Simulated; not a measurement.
# LaAlO3, a composed functional: a self-consistent calculation at fixed positions

Program: an electronic-structure code (development build), plane waves with its own PAW datasets. The cell is strained, with displaced atoms. It was generated, and needn't be a real material.

## Input

Lengths are in Å, energies in eV and positions fractional. Keys for the starting density, mixing and convergence are left out.

```yaml
crystal:
  lattice:
    - [3.714343, 0.010956, 0.113036]
    - [0.010956, 3.821692, -0.00973]
    - [0.113036, -0.00973, 3.738734]
  atoms:
    - { symbol: La, position: [0.986533, 0.985973, 0.013036] }
    - { symbol: Al, position: [0.504915, 0.517584, 0.499954] }
    - { symbol: O, position: [0.992461, 0.495055, 0.484615] }
    - { symbol: O, position: [0.51505, 0.016455, 0.483452] }
    - { symbol: O, position: [0.48654, 0.498218, 0.000205] }
kpoints:
  mp_grid: { grid: [5, 5, 5], shift: [0.0, 0.0, 0.0] }
magnetization:
  spin_polarized: false
scf:
  occupations: { method: fermi_dirac, width: 0.0267 }
  lower_state_search: "off"
hamiltonian:
  pseudopotentials: { kind: paw }
  xc: { exchange: r2scan, correlation: pbe }
basis:
  ecutwfc: 500
```

## Result

- Free energy: -8520.5243 eV per cell, -1704.1049 eV per atom (its zero depends on the PAW datasets)
- Energy extrapolated to zero smearing: -8520.5243 eV per cell
- Valence electrons: 32
- k-points at the start of the run: 63
- Spin: not polarised

Electrons near each atom are the smooth valence density's integral over a sphere (radii in Å: La 1.40, Al 1.40, O 0.95). The spheres may overlap, only waves up to 11 Å⁻¹ are summed, and the values aren't ionic charges.

| Atom | Electrons |
|---|---|
| La 1 | 8.19 |
| Al 2 | 4.24 |
| O 3 | 5.89 |
| O 4 | 5.88 |
| O 5 | 5.88 |

Long-wave Fourier components of the smooth valence density, as the integral over the cell of the density times exp(-iG·r), in electrons:

| h k l | d, Å | Re | Im |
|---|---|---|---|
| 0 1 0 | 3.822 | -0.57 | -0.14 |
| 0 0 1 | 3.733 | -0.53 | -1.49 |
| 1 0 0 | 3.709 | -0.56 | 0.80 |
| 1 0 1 | 2.715 | -0.65 | -0.95 |
| 0 1 -1 | 2.678 | -0.72 | 1.06 |
| 1 1 0 | 2.670 | -0.75 | 1.41 |
| 0 1 1 | 2.663 | -0.81 | 0.48 |
| 1 -1 0 | 2.654 | -0.81 | 0.20 |
| 1 0 -1 | 2.555 | -1.08 | -0.49 |
| 1 1 1 | 2.214 | 12.5 | 0.82 |
| 1 -1 1 | 2.213 | 12.6 | 0.89 |
| 1 1 -1 | 2.132 | 11.7 | -0.30 |
| 1 -1 -1 | 2.116 | 11.7 | -0.20 |
| 0 2 0 | 1.911 | 9.61 | -0.13 |

This state isn't known to be the ground state.
